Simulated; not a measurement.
# Pd2Cu2Se10Rb2, PBE: a self-consistent calculation at fixed positions

Program: an electronic-structure code (development build), plane waves with its own PAW datasets. The cell is strained, with displaced atoms. It was generated, and needn't be a real material.

## Input

Lengths are in Å, energies in eV and positions fractional. Keys for the starting density, mixing and convergence are left out.

```yaml
crystal:
  lattice:
    - [6.127992, -0.094272, -0.087317]
    - [-0.109559, 7.102233, -0.006055]
    - [-1.997186, 0.021515, 9.097861]
  atoms:
    - { symbol: Pd, position: [0.495899, 0.997811, 0.499639] }
    - { symbol: Pd, position: [0.505375, 0.503855, 0.50195] }
    - { symbol: Cu, position: [0.118374, 0.25218, 0.606833] }
    - { symbol: Cu, position: [0.895519, 0.749545, 0.393467] }
    - { symbol: Se, position: [0.725118, 0.247873, 0.638348] }
    - { symbol: Se, position: [0.278696, 0.747246, 0.363309] }
    - { symbol: Se, position: [0.712012, 0.257619, 0.892078] }
    - { symbol: Se, position: [0.301485, 0.752757, 0.108746] }
    - { symbol: Se, position: [0.034373, 0.753301, 0.66085] }
    - { symbol: Se, position: [0.957482, 0.246142, 0.337508] }
    - { symbol: Se, position: [0.309201, 0.988105, 0.711917] }
    - { symbol: Se, position: [0.687596, 0.487435, 0.28874] }
    - { symbol: Se, position: [0.68606, 0.013615, 0.283221] }
    - { symbol: Se, position: [0.310172, 0.510368, 0.709556] }
    - { symbol: Rb, position: [0.261918, 0.259035, 0.050625] }
    - { symbol: Rb, position: [0.749045, 0.742653, 0.954044] }
kpoints:
  mp_grid: { grid: [3, 3, 2], shift: [0.0, 0.0, 0.0] }
magnetization:
  spin_polarized: false
scf:
  occupations: { method: fermi_dirac }
  lower_state_search: "off"
hamiltonian:
  pseudopotentials: { kind: paw }
  xc: pbe
basis:
  ecutwfc: 420
```

## Result

- Free energy: -88427.6632 eV per cell, -5526.7289 eV per atom (its zero depends on the PAW datasets)
- Energy extrapolated to zero smearing: -88427.6600 eV per cell
- Valence electrons: 252
- k-points at the start of the run: 10
- Spin: not polarised

Electrons near each atom are the smooth valence density's integral over a sphere (radii in Å: Pd 1.40, Cu 1.40, Se 1.40, Rb 1.40). The spheres may overlap, only waves up to 11 Å⁻¹ are summed, and the values aren't ionic charges.

| Atom | Electrons |
|---|---|
| Pd 1 | 17.43 |
| Pd 2 | 17.40 |
| Cu 3 | 18.79 |
| Cu 4 | 18.72 |
| Se 5 | 15.15 |
| Se 6 | 15.20 |
| Se 7 | 14.96 |
| Se 8 | 14.96 |
| Se 9 | 15.09 |
| Se 10 | 15.12 |
| Se 11 | 15.15 |
| Se 12 | 15.10 |
| Se 13 | 15.14 |
| Se 14 | 15.12 |
| Rb 15 | 7.45 |
| Rb 16 | 7.45 |

Long-wave Fourier components of the smooth valence density, as its integral over the cell times exp(-iG·r), in electrons:

| h k l | d, Å | Re | Im |
|---|---|---|---|
| 0 0 1 | 9.069 | -73.8 | -0.21 |
| 0 1 0 | 7.100 | -0.95 | 0.28 |
| 1 0 0 | 5.965 | -12.2 | -0.16 |
| 1 0 -1 | 5.605 | -30.5 | 0.41 |
| 0 1 -1 | 5.596 | -29.1 | -0.11 |
| 0 1 1 | 5.584 | 28.3 | -1.47 |
| 1 -1 0 | 4.637 | -27.5 | -0.91 |
| 0 0 2 | 4.534 | -10.3 | -1.68 |
| 1 0 1 | 4.531 | 24.0 | 2.37 |
| 1 1 0 | 4.500 | 28.1 | -1.43 |
| 1 -1 -1 | 4.459 | -17.1 | -0.72 |
| 1 1 -1 | 4.342 | 15.2 | 0.28 |
| 1 0 -2 | 4.087 | 35.7 | -2.56 |
| 1 -1 1 | 3.862 | 6.60 | 2.22 |

This state isn't known to be the ground state.
